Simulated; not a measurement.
# Ir8As, r2SCAN: a self-consistent calculation at fixed positions

Program: an electronic-structure code (development build), plane waves with its own PAW datasets. The system is an isolated atom, molecule or cluster in a periodic box.

## Input

Lengths are in Å, energies in eV and positions fractional. Keys for the starting density, mixing and convergence are left out.

```yaml
crystal:
  lattice:
    - [15.549331, 0.0, 0.0]
    - [0.0, 15.157176, 0.0]
    - [0.0, 0.0, 15.661873]
  atoms:
    - { symbol: Ir, position: [0.572866176, 0.382554097, 0.435149457] }
    - { symbol: Ir, position: [0.536163993, 0.520325476, 0.641336607] }
    - { symbol: Ir, position: [0.361259302, 0.47033506, 0.492436535] }
    - { symbol: Ir, position: [0.474106908, 0.370605991, 0.567568663] }
    - { symbol: Ir, position: [0.527025866, 0.629394009, 0.423773461] }
    - { symbol: Ir, position: [0.638740698, 0.531703563, 0.505120159] }
    - { symbol: Ir, position: [0.460036708, 0.468416675, 0.358663393] }
    - { symbol: Ir, position: [0.420070647, 0.608779784, 0.556388912] }
    - { symbol: As, position: [0.498660298, 0.492265963, 0.499385923] }
kpoints:
  mp_grid: { grid: [1, 1, 1], shift: [0.0, 0.0, 0.0] }
magnetization:
  spin_polarized: false
scf:
  occupations: { method: fermi_dirac }
  lower_state_search: "off"
hamiltonian:
  pseudopotentials: { kind: paw }
  xc: r2scan
total_charge: 1
basis:
  ecutwfc: 500
```

## Result

- Free energy: -100421.0943 eV per cell, -11157.8994 eV per atom (its zero depends on the PAW datasets)
- Energy extrapolated to zero smearing: -100420.7129 eV per cell
- Valence electrons: 150
- k-points at the start of the run: 1
- Spin: not polarised

Electrons near each atom are the smooth valence density's integral over a sphere (radii in Å: Ir 1.40, As 1.40). The spheres may overlap, only waves up to 11 Å⁻¹ are summed, and the values aren't ionic charges.

| Atom | Electrons |
|---|---|
| Ir 1 | 15.94 |
| Ir 2 | 15.79 |
| Ir 3 | 16.07 |
| Ir 4 | 16.00 |
| Ir 5 | 15.71 |
| Ir 6 | 15.85 |
| Ir 7 | 15.87 |
| Ir 8 | 15.88 |
| As 9 | 16.44 |

Long-wave Fourier components of the smooth valence density, as its integral over the cell times exp(-iG·r), in electrons:

| h k l | d, Å | Re | Im |
|---|---|---|---|
| 0 0 1 | 15.662 | -129 | -1.94 |
| 1 0 0 | 15.549 | -130 | -1.05 |
| 0 1 0 | 15.157 | -127 | -2.34 |
| 1 0 1 | 11.035 | 111 | 2.82 |
| 1 0 -1 | 11.035 | 110 | -0.69 |
| 0 1 1 | 10.892 | 107 | 2.98 |
| 0 1 -1 | 10.892 | 111 | 0.80 |
| 1 1 0 | 10.854 | 109 | 3.64 |
| 1 -1 0 | 10.854 | 110 | -1.33 |
| 1 1 1 | 8.921 | -90.5 | -3.92 |
| 1 1 -1 | 8.921 | -94.4 | -2.44 |
| 1 -1 1 | 8.921 | -92.6 | -0.22 |
| 1 -1 -1 | 8.921 | -92.5 | 2.12 |
| 0 0 2 | 7.831 | 80.4 | 2.83 |

This state isn't known to be the ground state.
